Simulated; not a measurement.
# CoWO6Sr2, r2SCAN: a self-consistent calculation at fixed positions

Program: an electronic-structure code (development build), plane waves with its own PAW datasets. The cell is a known structure type with other elements put in, then strained and with its atoms displaced. It was generated, and needn't be a real material.

## Input

Lengths are in Å, energies in eV and positions fractional. Keys for the starting density, mixing and convergence are left out.

```yaml
crystal:
  lattice:
    - [-0.033283, 4.060341, 4.026431]
    - [3.80301, 0.083977, 3.909171]
    - [3.896679, 4.03675, -0.009692]
  atoms:
    - { symbol: Co, position: [0.478423, 0.570146, 0.486402] }
    - { symbol: W, position: [0.010387, 0.992028, 0.977394] }
    - { symbol: O, position: [0.748273, 0.288998, 0.245821] }
    - { symbol: O, position: [0.261781, 0.754556, 0.246432] }
    - { symbol: O, position: [0.278697, 0.699331, 0.744877] }
    - { symbol: O, position: [0.74393, 0.255166, 0.723204] }
    - { symbol: O, position: [0.227431, 0.281792, 0.749307] }
    - { symbol: O, position: [0.678347, 0.771023, 0.287508] }
    - { symbol: Sr, position: [0.214551, 0.231022, 0.270613] }
    - { symbol: Sr, position: [0.777759, 0.760502, 0.704447] }
kpoints:
  mp_grid: { grid: [4, 4, 4], shift: [0.0, 0.5, 0.0] }
magnetization:
  spin_polarized: false
scf:
  occupations: { method: fermi_dirac }
  lower_state_search: "off"
hamiltonian:
  pseudopotentials: { kind: paw }
  xc: r2scan
basis:
  ecutwfc: 500
```

## Result

- Free energy: -26054.7868 eV per cell, -2605.4787 eV per atom (its zero depends on the PAW datasets)
- Energy extrapolated to zero smearing: -26054.6947 eV per cell
- Valence electrons: 87
- k-points at the start of the run: 32
- Spin: not polarised

Electrons near each atom are the smooth valence density's integral over a sphere (radii in Å: Co 1.39, W 1.40, O 0.95, Sr 1.40). The spheres may overlap, only waves up to 11 Å⁻¹ are summed, and the values aren't ionic charges.

| Atom | Electrons |
|---|---|
| Co 1 | 19.44 |
| W 2 | 12.42 |
| O 3 | 5.67 |
| O 4 | 5.74 |
| O 5 | 5.97 |
| O 6 | 5.69 |
| O 7 | 5.69 |
| O 8 | 5.89 |
| Sr 9 | 8.08 |
| Sr 10 | 8.05 |

Long-wave Fourier components of the smooth valence density, as the integral over the cell of the density times exp(-iG·r), in electrons:

| h k l | d, Å | Re | Im |
|---|---|---|---|
| 1 0 0 | 4.624 | -4.84 | -2.85 |
| 0 0 1 | 4.590 | -9.41 | -0.05 |
| 1 1 1 | 4.570 | -9.43 | 4.13 |
| 0 1 0 | 4.444 | -5.23 | 6.44 |
| 1 0 1 | 4.005 | 20.8 | 3.03 |
| 1 1 0 | 3.970 | 21.1 | -7.27 |
| 0 1 1 | 3.865 | 20.1 | -7.15 |
| 2 1 1 | 2.859 | 19.0 | -3.12 |
| 1 0 -1 | 2.816 | 18.8 | -4.59 |
| 1 1 2 | 2.804 | 18.2 | -0.26 |
| 0 1 -1 | 2.782 | 16.1 | -5.51 |
| 1 -1 0 | 2.759 | 15.8 | 10.4 |
| 1 2 1 | 2.725 | 16.1 | -3.58 |
| 2 1 2 | 2.427 | -4.78 | 1.42 |

This state isn't known to be the ground state. Spin polarisation was switched off, and a magnetic state may lie much lower.
